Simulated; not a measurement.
# Sn4Hf4, r2SCAN: a self-consistent calculation at fixed positions

Program: an electronic-structure code (development build), plane waves with its own PAW datasets. The cell is strained, with displaced atoms. It was generated, and needn't be a real material.

## Input

Lengths are in Å, energies in eV and positions fractional. Keys for the starting density, mixing and convergence are left out.

```yaml
crystal:
  lattice:
    - [5.764999, 0.061629, -0.156602]
    - [0.061629, 5.574306, 0.033754]
    - [-0.156602, 0.033754, 5.640987]
  atoms:
    - { symbol: Sn, position: [0.83532, 0.837843, 0.771923] }
    - { symbol: Sn, position: [0.685202, 0.115263, 0.373962] }
    - { symbol: Sn, position: [0.405912, 0.626384, 0.137926] }
    - { symbol: Sn, position: [0.147353, 0.358004, 0.634044] }
    - { symbol: Hf, position: [0.151177, 0.149451, 0.175174] }
    - { symbol: Hf, position: [0.312208, 0.821513, 0.631607] }
    - { symbol: Hf, position: [0.681975, 0.364035, 0.87719] }
    - { symbol: Hf, position: [0.808599, 0.628722, 0.336468] }
kpoints:
  mp_grid: { grid: [3, 3, 3], shift: [0.0, 0.5, 0.5] }
magnetization:
  spin_polarized: false
scf:
  occupations: { method: gaussian, width: 0.1033 }
  lower_state_search: "off"
hamiltonian:
  pseudopotentials: { kind: paw }
  xc: r2scan
basis:
  ecutwfc: 500
```

## Result

- Free energy: -87086.0354 eV per cell, -10885.7544 eV per atom (its zero depends on the PAW datasets)
- Energy extrapolated to zero smearing: -87086.0183 eV per cell
- Valence electrons: 160
- k-points at the start of the run: 14
- Spin: not polarised

Electrons near each atom are the smooth valence density's integral over a sphere (radii in Å: Sn 1.40, Hf 1.40). The spheres may overlap, only waves up to 11 Å⁻¹ are summed, and the values aren't ionic charges.

| Atom | Electrons |
|---|---|
| Sn 1 | 12.51 |
| Sn 2 | 12.46 |
| Sn 3 | 12.59 |
| Sn 4 | 12.48 |
| Hf 5 | 23.80 |
| Hf 6 | 23.90 |
| Hf 7 | 23.96 |
| Hf 8 | 24.16 |

Long-wave Fourier components of the smooth valence density, as the integral over the cell of the density times exp(-iG·r), in electrons:

| h k l | d, Å | Re | Im |
|---|---|---|---|
| 1 0 0 | 5.757 | 2.00 | 7.43 |
| 0 0 1 | 5.634 | -7.42 | -4.09 |
| 0 1 0 | 5.573 | -8.07 | 2.91 |
| 1 0 -1 | 4.143 | -7.54 | 14.8 |
| 1 1 0 | 4.050 | 6.20 | -31.5 |
| 0 1 1 | 3.988 | -14.5 | -23.6 |
| 1 -1 0 | 3.961 | 5.55 | -14.2 |
| 0 1 -1 | 3.937 | -1.13 | -21.6 |
| 1 0 1 | 3.920 | -2.90 | -4.39 |
| 1 1 -1 | 3.335 | 31.0 | -26.8 |
| 1 -1 -1 | 3.314 | 16.8 | 21.7 |
| 1 1 1 | 3.244 | 8.04 | 16.7 |
| 1 -1 1 | 3.171 | 17.9 | -31.8 |
| 2 0 0 | 2.879 | -49.3 | -4.58 |

This state isn't known to be the ground state.
